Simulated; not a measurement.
# Si2As2Ta2, PBE0: a self-consistent calculation at fixed positions

Program: an electronic-structure code (development build), plane waves with its own PAW datasets. The cell is strained, with displaced atoms. It was generated, and needn't be a real material.

## Input

Lengths are in Å, energies in eV and positions fractional. Keys for the starting density, mixing and convergence are left out.

```yaml
crystal:
  lattice:
    - [3.412591, 0.001389, -0.000846]
    - [0.001389, 3.42422, -0.008147]
    - [-0.001899, -0.018294, 7.671128]
  atoms:
    - { symbol: Si, position: [0.995741, 0.997831, 0.001864] }
    - { symbol: Si, position: [0.494217, 0.50604, 0.999907] }
    - { symbol: As, position: [0.507477, 0.992976, 0.604568] }
    - { symbol: As, position: [0.003072, 0.49976, 0.387598] }
    - { symbol: Ta, position: [0.506335, 0.018089, 0.253759] }
    - { symbol: Ta, position: [0.99987, 0.513129, 0.749804] }
kpoints:
  mp_grid: { grid: [3, 3, 2], shift: [0, 0, 0] }
magnetization:
  spin_polarized: false
scf:
  occupations: { method: fermi_dirac }
hamiltonian:
  pseudopotentials: { kind: paw }
  xc: pbe0
basis:
  ecutwfc: 420
```

## Result

The hybrid ran on the mesh above. Its free energy and density were then corrected to a 5×5×3 mesh, by adding the change that a PBE run showed between the two meshes.

- Free energy: -30851.3284 eV per cell, -5141.8881 eV per atom (its zero depends on the PAW datasets)
- Valence electrons: 64
- k-points at the start of the run: 10
- Spin: not polarised

Electrons near each atom are the smooth valence density's integral over a sphere (radii in Å: Si 1.40, As 1.40, Ta 1.40). The spheres may overlap, only waves up to 11 Å⁻¹ are summed, and the values aren't ionic charges.

| Atom | Electrons |
|---|---|
| Si 1 | 4.10 |
| Si 2 | 4.10 |
| As 3 | 14.40 |
| As 4 | 14.43 |
| Ta 5 | 11.56 |
| Ta 6 | 11.50 |

Long-wave Fourier components of the smooth valence density, as its integral over the cell times exp(-iG·r), in electrons:

| h k l | d, Å | Re | Im |
|---|---|---|---|
| 0 0 1 | 7.671 | -15.3 | -0.56 |
| 0 0 2 | 3.836 | -8.31 | 0.57 |
| 0 1 0 | 3.424 | -0.02 | 0.31 |
| 1 0 0 | 3.413 | 0.01 | 0.60 |
| 0 1 -1 | 3.132 | 1.20 | 0.50 |
| 0 1 1 | 3.121 | -2.13 | -1.00 |
| 1 0 -1 | 3.119 | 0.62 | -1.02 |
| 1 0 1 | 3.117 | 0.32 | 0.52 |
| 0 1 -2 | 2.560 | 0.45 | 17.7 |
| 0 0 3 | 2.557 | 9.69 | 0.58 |
| 1 0 -2 | 2.550 | -1.43 | -17.4 |
| 1 0 2 | 2.549 | -0.28 | 17.1 |
| 0 1 2 | 2.548 | 1.29 | -17.0 |
| 1 1 0 | 2.418 | -25.8 | 1.35 |

This state isn't known to be the ground state.
